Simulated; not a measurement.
# Mo6Sn2, a composed functional: a self-consistent calculation at fixed positions

Program: an electronic-structure code (development build), plane waves with its own PAW datasets. The cell is strained, with displaced atoms. It was generated, and needn't be a real material.

## Input

Lengths are in Å, energies in eV and positions fractional. Keys for the starting density, mixing and convergence are left out.

```yaml
crystal:
  lattice:
    - [5.067741, 0.108897, 0.117681]
    - [0.108897, 5.564059, -0.18466]
    - [0.117681, -0.18466, 5.070306]
  atoms:
    - { symbol: Mo, position: [0.281749, 0.956245, 0.542957] }
    - { symbol: Mo, position: [0.47421, 0.758821, 0.976363] }
    - { symbol: Mo, position: [0.755626, 0.044012, 0.495168] }
    - { symbol: Mo, position: [0.490185, 0.296068, 0.02358] }
    - { symbol: Mo, position: [0.985341, 0.459616, 0.739241] }
    - { symbol: Mo, position: [0.948329, 0.503088, 0.260493] }
    - { symbol: Sn, position: [0.009634, 0.99769, 0.04506] }
    - { symbol: Sn, position: [0.533287, 0.489221, 0.540776] }
kpoints:
  mp_grid: { grid: [4, 3, 4], shift: [0.0, 0.5, 0.5] }
magnetization:
  spin_polarized: false
scf:
  occupations: { method: fermi_dirac, width: 0.0288 }
  lower_state_search: "off"
hamiltonian:
  pseudopotentials: { kind: paw }
  xc: { exchange: { rpw86: 0.46, slater: 0.54 }, correlation: lda }
basis:
  ecutwfc: 420
```

## Result

- Free energy: -41595.6214 eV per cell, -5199.4527 eV per atom (its zero depends on the PAW datasets)
- Energy extrapolated to zero smearing: -41595.6133 eV per cell
- Valence electrons: 112
- k-points at the start of the run: 24
- Spin: not polarised

Electrons near each atom are the smooth valence density's integral over a sphere (radii in Å: Mo 1.40, Sn 1.40). The spheres may overlap, only waves up to 11 Å⁻¹ are summed, and the values aren't ionic charges.

| Atom | Electrons |
|---|---|
| Mo 1 | 12.72 |
| Mo 2 | 12.73 |
| Mo 3 | 12.83 |
| Mo 4 | 12.65 |
| Mo 5 | 12.80 |
| Mo 6 | 12.83 |
| Sn 7 | 12.62 |
| Sn 8 | 12.90 |

Long-wave Fourier components of the smooth valence density, as its integral over the cell times exp(-iG·r), in electrons:

| h k l | d, Å | Re | Im |
|---|---|---|---|
| 0 1 0 | 5.550 | -3.18 | -2.86 |
| 1 0 0 | 5.060 | -2.07 | 4.01 |
| 0 0 1 | 5.057 | -1.42 | 2.36 |
| 0 1 -1 | 3.877 | 0.59 | 3.71 |
| 1 1 0 | 3.823 | 8.24 | -8.67 |
| 1 0 1 | 3.667 | 4.49 | -10.4 |
| 1 -1 0 | 3.661 | -4.53 | -3.84 |
| 0 1 1 | 3.612 | -0.79 | -0.77 |
| 1 0 -1 | 3.493 | -3.91 | -0.19 |
| 1 -1 1 | 3.088 | 4.09 | -1.18 |
| 1 1 -1 | 3.068 | -4.47 | 1.20 |
| 1 1 1 | 3.032 | 5.82 | 0.82 |
| 1 -1 -1 | 2.856 | 10.5 | 3.10 |
| 0 2 0 | 2.775 | 27.7 | 9.13 |

This state isn't known to be the ground state.
